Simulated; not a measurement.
# Ca4C6Li2H2Au4Br12Cs4, r2SCAN: a self-consistent calculation at fixed positions

Program: an electronic-structure code (development build), plane waves with its own PAW datasets. The cell is a stack of two films. It was generated, and needn't be a real material.

## Input

Lengths are in Å, energies in eV and positions fractional. Keys for the starting density, mixing and convergence are left out.

```yaml
crystal:
  lattice:
    - [7.775307, -0.106841, 0.005216]
    - [-0.217712, 7.240329, 0.106713]
    - [0.010051, 0.219321, 14.468996]
  atoms:
    - { symbol: Ca, position: [0.83099, 0.962447, 0.148561] }
    - { symbol: Ca, position: [0.214953, 0.09204, 0.051038] }
    - { symbol: Ca, position: [0.111708, 0.584517, 0.077854] }
    - { symbol: Ca, position: [0.729434, 0.450117, 0.178095] }
    - { symbol: C, position: [0.358307, 0.408548, 0.138396] }
    - { symbol: C, position: [0.755674, 0.636125, 0.037573] }
    - { symbol: C, position: [0.573197, 0.129307, 0.08667] }
    - { symbol: C, position: [0.191821, 0.907311, 0.186331] }
    - { symbol: C, position: [0.860277, 0.765034, 0.01382] }
    - { symbol: C, position: [0.466123, 0.279337, 0.112162] }
    - { symbol: Li, position: [0.463872, 0.760851, 0.106494] }
    - { symbol: Li, position: [0.859551, 0.259985, 0.020302] }
    - { symbol: H, position: [0.359756, 0.780678, 0.017279] }
    - { symbol: H, position: [0.978045, 0.266013, 0.116889] }
    - { symbol: Au, position: [0.082712, 0.899088, 0.515843] }
    - { symbol: Au, position: [0.581539, 0.404679, 0.903552] }
    - { symbol: Au, position: [0.57782, 0.397471, 0.519379] }
    - { symbol: Au, position: [0.081435, 0.907821, 0.90874] }
    - { symbol: Br, position: [0.575331, 0.397566, 0.290129] }
    - { symbol: Br, position: [0.083478, 0.900072, 0.688225] }
    - { symbol: Br, position: [0.302858, 0.128724, 0.516077] }
    - { symbol: Br, position: [0.799874, 0.626525, 0.908913] }
    - { symbol: Br, position: [0.082372, 0.89817, 0.341791] }
    - { symbol: Br, position: [0.573712, 0.408003, 0.733523] }
    - { symbol: Br, position: [0.854344, 0.680304, 0.518728] }
    - { symbol: Br, position: [0.363048, 0.197286, 0.908373] }
    - { symbol: Br, position: [0.361819, 0.616589, 0.517549] }
    - { symbol: Br, position: [0.860513, 0.108032, 0.906404] }
    - { symbol: Br, position: [0.798001, 0.193651, 0.509196] }
    - { symbol: Br, position: [0.290528, 0.695762, 0.907264] }
    - { symbol: Cs, position: [0.574057, 0.90701, 0.320047] }
    - { symbol: Cs, position: [0.076026, 0.408162, 0.711648] }
    - { symbol: Cs, position: [0.080496, 0.387088, 0.318539] }
    - { symbol: Cs, position: [0.576639, 0.901358, 0.710364] }
kpoints:
  mp_grid: { grid: [3, 3, 2], shift: [0.0, 0.5, 0.0] }
magnetization:
  spin_polarized: false
scf:
  occupations: { method: fermi_dirac }
  lower_state_search: "off"
hamiltonian:
  pseudopotentials: { kind: paw }
  xc: r2scan
basis:
  ecutwfc: 500
```

## Result

- Free energy: -118149.5044 eV per cell, -3474.9854 eV per atom (its zero depends on the PAW datasets)
- Energy extrapolated to zero smearing: -118149.3304 eV per cell
- Valence electrons: 268
- k-points at the start of the run: 10
- Spin: not polarised

Electrons near each atom are the smooth valence density's integral over a sphere (radii in Å: Ca 1.40, C 1.06, Li 1.40, H 0.66, Au 1.40, Br 1.40, Cs 1.40). The spheres may overlap, only waves up to 11 Å⁻¹ are summed, and the values aren't ionic charges.

| Atom | Electrons |
|---|---|
| Ca 1 | 8.49 |
| Ca 2 | 8.78 |
| Ca 3 | 8.49 |
| Ca 4 | 9.23 |
| C 5 | 4.00 |
| C 6 | 4.45 |
| C 7 | 3.77 |
| C 8 | 3.26 |
| C 9 | 4.49 |
| C 10 | 4.39 |
| Li 11 | 2.81 |
| Li 12 | 3.47 |
| H 13 | 0.67 |
| H 14 | 0.67 |
| Au 15 | 18.14 |
| Au 16 | 18.26 |
| Au 17 | 18.02 |
| Au 18 | 18.21 |
| Br 19 | 6.55 |
| Br 20 | 6.17 |
| Br 21 | 6.27 |
| Br 22 | 6.79 |
| Br 23 | 6.13 |
| Br 24 | 6.20 |
| Br 25 | 6.27 |
| Br 26 | 6.54 |
| Br 27 | 6.23 |
| Br 28 | 6.40 |
| Br 29 | 6.26 |
| Br 30 | 6.36 |
| Cs 31 | 6.68 |
| Cs 32 | 6.68 |
| Cs 33 | 6.68 |
| Cs 34 | 6.67 |

Long-wave Fourier components of the smooth valence density, as the integral over the cell of the density times exp(-iG·r), in electrons:

| h k l | d, Å | Re | Im |
|---|---|---|---|
| 0 0 1 | 14.464 | 22.1 | 4.63 |
| 1 0 0 | 7.769 | 4.66 | 2.59 |
| 0 1 0 | 7.234 | 0.15 | -1.83 |
| 0 0 2 | 7.232 | 54.6 | 0.91 |
| 1 0 1 | 6.851 | 7.64 | 0.55 |
| 1 0 -1 | 6.837 | -0.74 | 2.92 |
| 0 1 1 | 6.549 | -3.61 | -1.12 |
| 0 1 -1 | 6.394 | 2.40 | -1.08 |
| 1 -1 0 | 5.414 | 31.8 | -69.8 |
| 1 0 2 | 5.300 | 9.70 | -8.51 |
| 1 0 -2 | 5.287 | 7.09 | -7.12 |
| 0 1 2 | 5.193 | 4.32 | 5.72 |
| 1 1 0 | 5.182 | 62.5 | 10.3 |
| 1 -1 -1 | 5.105 | -10.2 | -11.4 |

This state isn't known to be the ground state.
